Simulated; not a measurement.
# SnCoS4Cu2, PBEsol: a self-consistent calculation at fixed positions

Program: an electronic-structure code (development build), plane waves with its own PAW datasets. The cell matches entry 1533607 of the Crystallography Open Database, at 0.989 times its volume per atom.

## Input

Lengths are in Å, energies in eV and positions fractional. Keys for the starting density, mixing and convergence are left out.

```yaml
crystal:
  lattice:
    - [0.0, 5.375434, 0.0]
    - [5.375434, 0.0, 0.0]
    - [2.687717, 2.687717, -5.374338]
  atoms:
    - { symbol: Sn, position: [0.5, 0.5, 0.0] }
    - { symbol: Co, position: [0.0, 0.0, 0.0] }
    - { symbol: S, position: [0.3753, 0.3753, 0.7336] }
    - { symbol: S, position: [0.6247, 0.1089, 0.2664] }
    - { symbol: S, position: [0.8911, 0.8911, 0.7336] }
    - { symbol: S, position: [0.1089, 0.6247, 0.2664] }
    - { symbol: Cu, position: [0.75, 0.25, 0.5] }
    - { symbol: Cu, position: [0.25, 0.75, 0.5] }
kpoints:
  mp_grid: { grid: [4, 4, 4], shift: [0.0, 0.0, 0.5] }
magnetization:
  spin_polarized: false
scf:
  occupations: { method: fermi_dirac }
  lower_state_search: "off"
hamiltonian:
  pseudopotentials: { kind: paw }
  xc: pbesol
basis:
  ecutwfc: 420
```

## Result

- Free energy: -27761.7696 eV per cell, -3470.2212 eV per atom (its zero depends on the PAW datasets)
- Energy extrapolated to zero smearing: -27761.6265 eV per cell
- Valence electrons: 93
- k-points at the start of the run: 11
- Spin: not polarised

Electrons near each atom are the smooth valence density's integral over a sphere (radii in Å: Sn 1.40, Co 1.39, S 1.32, Cu 1.40). The spheres may overlap, only waves up to 11 Å⁻¹ are summed, and the values aren't ionic charges.

| Atom | Electrons |
|---|---|
| Sn 1 | 12.44 |
| Co 2 | 16.61 |
| S 3 | 5.43 |
| S 4 | 5.43 |
| S 5 | 5.43 |
| S 6 | 5.43 |
| Cu 7 | 18.83 |
| Cu 8 | 18.83 |

Long-wave Fourier components of the smooth valence density, as its integral over the cell times exp(-iG·r), in electrons:

| h k l | d, Å | Re | Im |
|---|---|---|---|
| 0 0 1 | 5.374 | -9.82 | 0.00 |
| 0 1 0 | 4.808 | 4.64 | 0.00 |
| 0 1 1 | 4.808 | 4.64 | 0.00 |
| 1 0 0 | 4.808 | 4.64 | 0.00 |
| 1 0 1 | 4.808 | 4.64 | 0.00 |
| 1 1 1 | 3.801 | -8.34 | 0.00 |
| 1 -1 0 | 3.801 | -8.34 | 0.00 |
| 1 1 0 | 3.103 | 50.6 | 10.9 |
| 1 1 2 | 3.103 | 50.6 | -10.9 |
| 1 -1 1 | 3.103 | 50.6 | 10.9 |
| 1 -1 -1 | 3.103 | 50.6 | -10.9 |
| 0 1 2 | 2.981 | 4.11 | 0.00 |
| 0 1 -1 | 2.981 | 4.11 | 0.00 |
| 1 0 2 | 2.981 | 4.11 | 0.00 |

This state isn't known to be the ground state.
